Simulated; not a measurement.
# Pb2Au4, a composed functional: a self-consistent calculation at fixed positions

Program: an electronic-structure code (development build), plane waves with its own PAW datasets. The cell is strained, with displaced atoms. It was generated, and needn't be a real material.

## Input

Lengths are in Å, energies in eV and positions fractional. Keys for the starting density, mixing and convergence are left out.

```yaml
crystal:
  lattice:
    - [-0.085277, 3.988405, 3.947081]
    - [3.776869, -0.130059, 3.991863]
    - [3.616367, 3.872684, 0.030443]
  atoms:
    - { symbol: Pb, position: [0.010494, 0.000702, 0.994174] }
    - { symbol: Pb, position: [0.259768, 0.22794, 0.259661] }
    - { symbol: Au, position: [0.622702, 0.619343, 0.635613] }
    - { symbol: Au, position: [0.125875, 0.623657, 0.642392] }
    - { symbol: Au, position: [0.633475, 0.606603, 0.135009] }
    - { symbol: Au, position: [0.637384, 0.125933, 0.606906] }
kpoints:
  mp_grid: { grid: [4, 4, 4], shift: [0.0, 0.5, 0.0] }
magnetization:
  spin_polarized: false
scf:
  occupations: { method: fermi_dirac }
  lower_state_search: "off"
hamiltonian:
  pseudopotentials: { kind: paw }
  xc: { exchange: { rpbe: 0.84, pbe: 0.16 }, correlation: pbesol }
basis:
  ecutwfc: 420
```

## Result

- Free energy: -76578.4135 eV per cell, -12763.0689 eV per atom (its zero depends on the PAW datasets)
- Energy extrapolated to zero smearing: -76578.3840 eV per cell
- Valence electrons: 104
- k-points at the start of the run: 32
- Spin: not polarised

Electrons near each atom are the smooth valence density's integral over a sphere (radii in Å: Pb 1.40, Au 1.40). The spheres may overlap, only waves up to 11 Å⁻¹ are summed, and the values aren't ionic charges.

| Atom | Electrons |
|---|---|
| Pb 1 | 12.02 |
| Pb 2 | 12.01 |
| Au 3 | 18.02 |
| Au 4 | 17.98 |
| Au 5 | 18.05 |
| Au 6 | 17.97 |

Long-wave Fourier components of the smooth valence density, as its integral over the cell times exp(-iG·r), in electrons:

| h k l | d, Å | Re | Im |
|---|---|---|---|
| 0 1 0 | 4.624 | -11.6 | 9.48 |
| 1 0 0 | 4.553 | -10.6 | 11.7 |
| 1 1 1 | 4.420 | -11.9 | -10.8 |
| 0 0 1 | 4.371 | -11.6 | 11.3 |
| 1 0 1 | 3.989 | 3.13 | 0.71 |
| 1 1 0 | 3.954 | 2.75 | -1.40 |
| 0 1 1 | 3.733 | -4.01 | -0.43 |
| 1 -1 0 | 2.817 | 13.6 | -2.95 |
| 0 1 -1 | 2.812 | 13.8 | 2.87 |
| 2 1 1 | 2.804 | 13.8 | -0.86 |
| 1 2 1 | 2.741 | 13.2 | 0.50 |
| 1 0 -1 | 2.688 | 12.9 | -3.03 |
| 1 1 2 | 2.643 | 12.6 | 0.52 |
| 1 -1 1 | 2.440 | 16.0 | -20.4 |

This state isn't known to be the ground state.
